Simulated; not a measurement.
# B2Ni8La2, r2SCAN: a self-consistent calculation at fixed positions

Program: an electronic-structure code (development build), plane waves with its own PAW datasets. The cell matches entry 4331446 of the Crystallography Open Database, at 0.970 times its volume per atom.

## Input

Lengths are in Å, energies in eV and positions fractional. Keys for the starting density, mixing and convergence are left out.

```yaml
crystal:
  lattice:
    - [2.589805, 4.485659, 0.0]
    - [-2.589795, 4.485659, 0.0]
    - [0.0, 0.0, 6.965579]
  atoms:
    - { symbol: B, position: [0.33333, 0.33333, 0.5] }
    - { symbol: B, position: [0.66667, 0.66666, 0.5] }
    - { symbol: Ni, position: [0.5, 0.5, 0.256] }
    - { symbol: Ni, position: [0.5, 0.0, 0.256] }
    - { symbol: Ni, position: [0.0, 0.5, 0.256] }
    - { symbol: Ni, position: [0.0, 0.5, 0.744] }
    - { symbol: Ni, position: [0.5, 0.0, 0.744] }
    - { symbol: Ni, position: [0.5, 0.5, 0.744] }
    - { symbol: Ni, position: [0.33333, 0.33333, 0.0] }
    - { symbol: Ni, position: [0.66667, 0.66666, 0.0] }
    - { symbol: La, position: [0.0, 0.0, 0.5] }
    - { symbol: La, position: [0.0, 0.0, 0.0] }
kpoints:
  mp_grid: { grid: [4, 4, 3], shift: [0.0, 0.0, 0.0] }
magnetization:
  spin_polarized: false
scf:
  occupations: { method: fermi_dirac }
  lower_state_search: "off"
hamiltonian:
  pseudopotentials: { kind: paw }
  xc: r2scan
basis:
  ecutwfc: 500
```

## Result

- Free energy: -59607.2404 eV per cell, -4967.2700 eV per atom (its zero depends on the PAW datasets)
- Energy extrapolated to zero smearing: -59607.0937 eV per cell
- Valence electrons: 172
- k-points at the start of the run: 8
- Spin: not polarised

Electrons near each atom are the smooth valence density's integral over a sphere (radii in Å: B 1.15, Ni 1.38, La 1.40). The spheres may overlap, only waves up to 11 Å⁻¹ are summed, and the values aren't ionic charges.

| Atom | Electrons |
|---|---|
| B 1 | 2.63 |
| B 2 | 2.63 |
| Ni 3 | 17.89 |
| Ni 4 | 17.89 |
| Ni 5 | 17.89 |
| Ni 6 | 17.89 |
| Ni 7 | 17.89 |
| Ni 8 | 17.89 |
| Ni 9 | 18.04 |
| Ni 10 | 18.04 |
| La 11 | 8.27 |
| La 12 | 8.32 |

Long-wave Fourier components of the smooth valence density, as its integral over the cell times exp(-iG·r), in electrons:

| h k l | d, Å | Re | Im |
|---|---|---|---|
| 0 0 1 | 6.966 | 25.0 | 0.00 |
| 1 0 0 | 4.486 | -36.0 | 0.00 |
| 0 1 0 | 4.486 | -36.0 | 0.00 |
| 1 1 0 | 4.486 | -36.0 | 0.00 |
| 1 0 1 | 3.771 | -12.0 | 0.00 |
| 1 0 -1 | 3.771 | -12.0 | 0.00 |
| 0 1 1 | 3.771 | -12.0 | 0.00 |
| 0 1 -1 | 3.771 | -12.0 | 0.00 |
| 1 1 1 | 3.771 | -12.0 | 0.00 |
| 1 1 -1 | 3.771 | -12.0 | 0.00 |
| 0 0 2 | 3.483 | -44.4 | 0.00 |
| 0 1 2 | 2.751 | 18.6 | 0.00 |
| 0 1 -2 | 2.751 | 18.6 | 0.00 |
| 1 0 2 | 2.751 | 18.6 | 0.00 |

This state isn't known to be the ground state.
